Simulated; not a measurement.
# ZnF6SnSc2Co4, r2SCAN: a self-consistent calculation at fixed positions

Program: an electronic-structure code (development build), plane waves with its own PAW datasets. The cell is a stack of two films. It was generated, and needn't be a real material.

## Input

Lengths are in Å, energies in eV and positions fractional. Keys for the starting density, mixing and convergence are left out.

```yaml
crystal:
  lattice:
    - [5.192984, -0.020701, -0.003643]
    - [0.020137, -5.161539, -0.024877]
    - [-0.00569, 0.039944, 8.140482]
  atoms:
    - { symbol: Zn, position: [0.330835, 0.009123, 0.268274] }
    - { symbol: F, position: [0.144989, 0.40616, 0.346103] }
    - { symbol: F, position: [0.979281, 0.805985, 0.144479] }
    - { symbol: F, position: [0.879482, 0.314097, 0.024795] }
    - { symbol: F, position: [0.498707, 0.631519, 0.156851] }
    - { symbol: F, position: [0.684231, 0.185562, 0.378728] }
    - { symbol: F, position: [0.75816, 0.725047, 0.482484] }
    - { symbol: Sn, position: [0.830691, 0.50213, 0.264904] }
    - { symbol: Sc, position: [0.176785, 0.687099, 0.706311] }
    - { symbol: Sc, position: [0.674333, 0.670215, 0.91608] }
    - { symbol: Co, position: [0.900908, 0.175933, 0.806825] }
    - { symbol: Co, position: [0.403925, 0.170043, 0.796425] }
    - { symbol: Co, position: [0.670665, 0.92858, 0.607879] }
    - { symbol: Co, position: [0.68158, 0.409295, 0.616522] }
kpoints:
  mp_grid: { grid: [4, 4, 3], shift: [0.5, 0.0, 0.0] }
magnetization:
  spin_polarized: false
scf:
  occupations: { method: fermi_dirac }
  lower_state_search: "off"
hamiltonian:
  pseudopotentials: { kind: paw }
  xc: r2scan
basis:
  ecutwfc: 500
```

## Result

- Free energy: -39023.1096 eV per cell, -2787.3650 eV per atom (its zero depends on the PAW datasets)
- Energy extrapolated to zero smearing: -39022.9050 eV per cell
- Valence electrons: 158
- k-points at the start of the run: 24
- Spin: not polarised

Electrons near each atom are the smooth valence density's integral over a sphere (radii in Å: Zn 1.40, F 0.96, Sn 1.40, Sc 1.40, Co 1.39). The spheres may overlap, only waves up to 11 Å⁻¹ are summed, and the values aren't ionic charges.

| Atom | Electrons |
|---|---|
| Zn 1 | 10.84 |
| F 2 | 6.81 |
| F 3 | 6.74 |
| F 4 | 6.76 |
| F 5 | 6.75 |
| F 6 | 6.75 |
| F 7 | 7.07 |
| Sn 8 | 12.83 |
| Sc 9 | 9.32 |
| Sc 10 | 9.45 |
| Co 11 | 16.80 |
| Co 12 | 16.46 |
| Co 13 | 18.28 |
| Co 14 | 16.76 |

Long-wave Fourier components of the smooth valence density, as its integral over the cell times exp(-iG·r), in electrons:

| h k l | d, Å | Re | Im |
|---|---|---|---|
| 0 0 1 | 8.140 | -11.7 | 19.7 |
| 1 0 0 | 5.193 | -7.30 | 40.2 |
| 0 1 0 | 5.161 | -1.55 | -11.8 |
| 1 0 -1 | 4.381 | 22.3 | -4.24 |
| 0 1 -1 | 4.378 | -16.8 | -15.8 |
| 1 0 1 | 4.375 | -0.83 | -23.1 |
| 0 1 1 | 4.340 | 15.3 | 10.8 |
| 0 0 2 | 4.070 | -34.7 | -4.58 |
| 1 1 0 | 3.675 | -8.52 | -14.6 |
| 1 -1 0 | 3.646 | -10.9 | -10.9 |
| 1 1 -1 | 3.360 | 20.6 | -22.9 |
| 1 1 1 | 3.340 | -4.49 | -3.74 |
| 1 -1 1 | 3.335 | -2.23 | 2.97 |
| 1 -1 -1 | 3.320 | 17.2 | -0.66 |

This state isn't known to be the ground state.
